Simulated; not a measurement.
# Si2S2Cr2, a composed functional: a self-consistent calculation at fixed positions

Program: an electronic-structure code (development build), plane waves with its own PAW datasets. The cell is a known structure type with other elements put in, at an estimated volume. It was generated, and needn't be a real material.

## Input

Lengths are in Å, energies in eV and positions fractional. Keys for the starting density, mixing and convergence are left out.

```yaml
crystal:
  lattice:
    - [3.446242, 0.0, 0.0]
    - [0.0, 3.446242, 0.0]
    - [0.0, 0.0, 7.83413407]
  atoms:
    - { symbol: Si, position: [0.0, 0.0, 0.0], spin: 0.0 }
    - { symbol: Si, position: [0.5, 0.5, 0.0], spin: 0.0 }
    - { symbol: S, position: [0.0, 0.5, 0.622], spin: 0.0 }
    - { symbol: S, position: [0.5, 0.0, 0.378], spin: 0.0 }
    - { symbol: Cr, position: [0.0, 0.5, 0.271], spin: 3.0 }
    - { symbol: Cr, position: [0.5, 0.0, 0.729], spin: -3.0 }
kpoints:
  mp_grid: { grid: [5, 5, 3], shift: [0, 0, 0] }
magnetization:
  spin_polarized: true
scf:
  occupations: { method: fermi_dirac, width: 0.013 }
hamiltonian:
  pseudopotentials: { kind: paw }
  xc:
    exchange: pbe
    correlation: pbe
    exx: { coeff: 0.208, omega: 0.28 }
basis:
  ecutwfc: 420
```

## Result

- Free energy: -9831.6583 eV per cell, -1638.6097 eV per atom (its zero depends on the PAW datasets)
- Energy extrapolated to zero smearing: -9831.6574 eV per cell
- Valence electrons: 48
- k-points at the start of the run: 12
- Spin: collinear
- Total spin moment of the cell: about 0.0 μB

Electrons near each atom are the smooth valence density's integral over a sphere (radii in Å: Si 1.40, S 1.32, Cr 1.40). The spheres may overlap, only waves up to 11 Å⁻¹ are summed, and the values aren't ionic charges. The spin moments are the program's own, from other spheres that don't overlap.

| Atom | Electrons | Spin moment, μB |
|---|---|---|
| Si 1 | 3.59 | 0.00 |
| Si 2 | 3.59 | 0.00 |
| S 3 | 5.32 | 0.14 |
| S 4 | 5.32 | -0.14 |
| Cr 5 | 13.12 | 3.14 |
| Cr 6 | 13.12 | -3.14 |

Long-wave Fourier components of the smooth valence density, as its integral over the cell times exp(-iG·r), in electrons:

| h k l | d, Å | Re | Im |
|---|---|---|---|
| 0 0 1 | 7.834 | -4.45 | 0.00 |
| 0 0 2 | 3.917 | -16.8 | 0.00 |
| 0 1 1 | 3.155 | 0.00 | 15.2 |
| 0 1 -1 | 3.155 | 0.00 | -15.2 |
| 1 0 1 | 3.155 | 0.00 | -15.2 |
| 1 0 -1 | 3.155 | 0.00 | 15.2 |
| 0 0 3 | 2.611 | 10.4 | 0.00 |
| 0 1 2 | 2.587 | 0.00 | -0.45 |
| 0 1 -2 | 2.587 | 0.00 | 0.45 |
| 1 0 2 | 2.587 | 0.00 | 0.45 |
| 1 0 -2 | 2.587 | 0.00 | -0.45 |
| 1 1 0 | 2.437 | -18.5 | 0.00 |
| 1 -1 0 | 2.437 | -18.5 | 0.00 |
| 1 1 1 | 2.327 | 4.69 | 0.00 |

This state isn't known to be the ground state.
